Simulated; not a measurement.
# PtLu, r2SCAN: a self-consistent calculation at fixed positions

Program: an electronic-structure code (development build), plane waves with its own PAW datasets. The cell is a known structure type with other elements put in, then strained and with its atoms displaced. It was generated, and needn't be a real material.

## Input

Lengths are in Å, energies in eV and positions fractional. Keys for the starting density, mixing and convergence are left out.

```yaml
crystal:
  lattice:
    - [3.406979, -0.034884, -0.02869]
    - [-0.034884, 3.487817, 0.008356]
    - [-0.02869, 0.008356, 3.485931]
  atoms:
    - { symbol: Pt, position: [0.468227, 0.49658, 0.483319] }
    - { symbol: Lu, position: [0.004626, 0.041004, 0.023618] }
kpoints:
  mp_grid: { grid: [5, 5, 5], shift: [0.0, 0.0, 0.5] }
magnetization:
  spin_polarized: false
scf:
  occupations: { method: fermi_dirac, width: 0.1352 }
  lower_state_search: "off"
hamiltonian:
  pseudopotentials: { kind: paw }
  xc: r2scan
basis:
  ecutwfc: 500
```

## Result

- Free energy: -27283.0332 eV per cell, -13641.5166 eV per atom (its zero depends on the PAW datasets)
- Energy extrapolated to zero smearing: -27282.9942 eV per cell
- Valence electrons: 43
- k-points at the start of the run: 63
- Spin: not polarised

Electrons near each atom are the smooth valence density's integral over a sphere (radii in Å: Pt 1.40, Lu 1.40). The spheres may overlap, only waves up to 11 Å⁻¹ are summed, and the values aren't ionic charges.

| Atom | Electrons |
|---|---|
| Pt 1 | 17.04 |
| Lu 2 | 22.90 |

Long-wave Fourier components of the smooth valence density, as its integral over the cell times exp(-iG·r), in electrons:

| h k l | d, Å | Re | Im |
|---|---|---|---|
| 0 1 0 | 3.487 | 5.59 | -5.04 |
| 0 0 1 | 3.486 | 6.10 | -4.08 |
| 1 0 0 | 3.406 | 6.43 | -2.98 |
| 0 1 1 | 2.471 | 22.5 | -4.84 |
| 1 -1 0 | 2.462 | 23.3 | 4.96 |
| 0 1 -1 | 2.460 | 23.6 | -2.36 |
| 1 0 -1 | 2.457 | 23.6 | 2.61 |
| 1 0 1 | 2.416 | 22.7 | -0.05 |
| 1 1 0 | 2.413 | 22.5 | -2.30 |
| 1 -1 -1 | 2.025 | 5.47 | 4.23 |
| 1 -1 1 | 1.996 | 6.53 | -0.74 |
| 1 1 -1 | 1.992 | 6.24 | -2.45 |
| 1 1 1 | 1.976 | 5.48 | -7.20 |
| 0 2 0 | 1.744 | 14.1 | -5.04 |

This state isn't known to be the ground state.
